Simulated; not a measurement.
# NaRb3O2F8, revPBE: a self-consistent calculation at fixed positions

Program: an electronic-structure code (development build), plane waves with its own PAW datasets. The cell is a known structure type with other elements put in, then strained and with its atoms displaced. It was generated, and needn't be a real material.

## Input

Lengths are in Å, energies in eV and positions fractional. Keys for the starting density, mixing and convergence are left out.

```yaml
crystal:
  lattice:
    - [5.909546, -0.004296, -0.027376]
    - [-2.958494, 5.167034, 0.028717]
    - [-0.035634, 0.022589, 7.634414]
  atoms:
    - { symbol: Na, position: [0.007581, 0.02023, 0.010938] }
    - { symbol: Rb, position: [0.994673, 0.986014, 0.496646] }
    - { symbol: Rb, position: [0.3517, 0.691067, 0.151825] }
    - { symbol: Rb, position: [0.680145, 0.325114, 0.844452] }
    - { symbol: O, position: [0.338468, 0.660227, 0.74769] }
    - { symbol: O, position: [0.657921, 0.323307, 0.268092] }
    - { symbol: F, position: [0.343444, 0.664897, 0.548817] }
    - { symbol: F, position: [0.66406, 0.344537, 0.448923] }
    - { symbol: F, position: [0.184818, 0.835937, 0.822413] }
    - { symbol: F, position: [0.213036, 0.398995, 0.841775] }
    - { symbol: F, position: [0.6221, 0.820717, 0.828933] }
    - { symbol: F, position: [0.817397, 0.191721, 0.172942] }
    - { symbol: F, position: [0.378848, 0.208393, 0.176437] }
    - { symbol: F, position: [0.844466, 0.649104, 0.175555] }
kpoints:
  mp_grid: { grid: [4, 4, 3], shift: [0.5, 0.5, 0.0] }
magnetization:
  spin_polarized: false
scf:
  occupations: { method: methfessel_paxton, width: 0.1965 }
  lower_state_search: "off"
hamiltonian:
  pseudopotentials: { kind: paw }
  xc: revpbe
basis:
  ecutwfc: 420
```

## Result

- Free energy: -18906.7664 eV per cell, -1350.4833 eV per atom (its zero depends on the PAW datasets)
- Energy extrapolated to zero smearing: -18906.7682 eV per cell
- Valence electrons: 104
- k-points at the start of the run: 24
- Spin: not polarised

Electrons near each atom are the smooth valence density's integral over a sphere (radii in Å: Na 1.40, Rb 1.40, O 0.95, F 0.96). The spheres may overlap, only waves up to 11 Å⁻¹ are summed, and the values aren't ionic charges.

| Atom | Electrons |
|---|---|
| Na 1 | 8.43 |
| Rb 2 | 7.44 |
| Rb 3 | 7.48 |
| Rb 4 | 7.48 |
| O 5 | 5.53 |
| O 6 | 5.61 |
| F 7 | 6.67 |
| F 8 | 6.79 |
| F 9 | 6.70 |
| F 10 | 6.71 |
| F 11 | 6.69 |
| F 12 | 6.69 |
| F 13 | 6.68 |
| F 14 | 6.71 |

Long-wave Fourier components of the smooth valence density, as its integral over the cell times exp(-iG·r), in electrons:

| h k l | d, Å | Re | Im |
|---|---|---|---|
| 0 0 1 | 7.634 | 15.2 | -1.18 |
| 0 1 0 | 5.165 | -1.90 | 0.61 |
| 1 -1 0 | 5.132 | -2.07 | 0.21 |
| 1 0 0 | 5.126 | -3.61 | -0.29 |
| 0 1 1 | 4.290 | -10.2 | -1.48 |
| 1 -1 -1 | 4.281 | 19.7 | 3.04 |
| 0 1 -1 | 4.266 | 21.2 | -0.67 |
| 1 0 -1 | 4.266 | -10.2 | 0.29 |
| 1 0 1 | 4.246 | 21.0 | -3.15 |
| 1 -1 1 | 4.238 | -11.6 | 1.20 |
| 0 0 2 | 3.817 | -11.1 | 0.71 |
| 1 -1 -2 | 3.079 | 9.22 | 3.04 |
| 0 1 2 | 3.078 | 13.9 | -2.34 |
| 1 0 -2 | 3.069 | 14.3 | 1.51 |

This state isn't known to be the ground state.
